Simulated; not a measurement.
# H2BaGa2Ca3SnNb, a composed functional: a self-consistent calculation at fixed positions

Program: an electronic-structure code (development build), plane waves with its own PAW datasets. The cell is a stack of two films. It was generated, and needn't be a real material.

## Input

Lengths are in Å, energies in eV and positions fractional. Keys for the starting density, mixing and convergence are left out.

```yaml
crystal:
  lattice:
    - [4.758103, 0.017851, 0.010161]
    - [0.018549, 4.95209, 0.024932]
    - [0.020296, 0.047926, 9.585035]
  atoms:
    - { symbol: H, position: [0.130098, 0.801833, 0.070265] }
    - { symbol: H, position: [0.611614, 0.530118, 0.190709] }
    - { symbol: Ba, position: [0.134292, 0.730574, 0.319103] }
    - { symbol: Ga, position: [0.117929, 0.186623, 0.030674] }
    - { symbol: Ga, position: [0.659682, 0.27258, 0.19044] }
    - { symbol: Ca, position: [0.402843, 0.012327, 0.860686] }
    - { symbol: Ca, position: [0.38447, 0.468655, 0.58691] }
    - { symbol: Ca, position: [0.929417, 0.484847, 0.84747] }
    - { symbol: Sn, position: [0.960947, 0.06455, 0.582524] }
    - { symbol: Nb, position: [0.456779, 0.539334, 0.867692] }
kpoints:
  mp_grid: { grid: [4, 4, 2], shift: [0.0, 0.5, 0.0] }
magnetization:
  spin_polarized: false
scf:
  occupations: { method: fermi_dirac }
  lower_state_search: "off"
hamiltonian:
  pseudopotentials: { kind: paw }
  xc: { exchange: rpbe, correlation: pbe }
basis:
  ecutwfc: 420
```

## Result

- Free energy: -29614.4656 eV per cell, -2961.4466 eV per atom (its zero depends on the PAW datasets)
- Energy extrapolated to zero smearing: -29614.3547 eV per cell
- Valence electrons: 95
- k-points at the start of the run: 16
- Spin: not polarised

Electrons near each atom are the smooth valence density's integral over a sphere (radii in Å: H 0.66, Ba 1.40, Ga 1.40, Ca 1.40, Sn 1.40, Nb 1.40). The spheres may overlap, only waves up to 11 Å⁻¹ are summed, and the values aren't ionic charges.

| Atom | Electrons |
|---|---|
| H 1 | 0.61 |
| H 2 | 0.86 |
| Ba 3 | 7.41 |
| Ga 4 | 12.24 |
| Ga 5 | 12.30 |
| Ca 6 | 9.14 |
| Ca 7 | 8.63 |
| Ca 8 | 9.22 |
| Sn 9 | 12.27 |
| Nb 10 | 11.91 |

Long-wave Fourier components of the smooth valence density, as its integral over the cell times exp(-iG·r), in electrons:

| h k l | d, Å | Re | Im |
|---|---|---|---|
| 0 0 1 | 9.585 | 14.5 | 11.8 |
| 0 1 0 | 4.952 | -5.58 | -19.0 |
| 0 0 2 | 4.792 | 2.12 | 0.11 |
| 1 0 0 | 4.758 | 2.41 | -8.94 |
| 0 1 1 | 4.417 | -8.47 | -13.9 |
| 0 1 -1 | 4.381 | -0.38 | -5.34 |
| 1 0 1 | 4.269 | 1.15 | -5.90 |
| 1 0 -1 | 4.255 | -13.3 | -0.35 |
| 0 1 2 | 3.461 | -8.59 | -15.7 |
| 1 1 0 | 3.444 | 19.3 | -4.94 |
| 0 1 -2 | 3.427 | 26.1 | 3.76 |
| 1 -1 0 | 3.418 | 6.96 | 0.70 |
| 1 0 2 | 3.384 | 18.3 | -19.2 |
| 1 0 -2 | 3.369 | 4.81 | -3.91 |

This state isn't known to be the ground state.
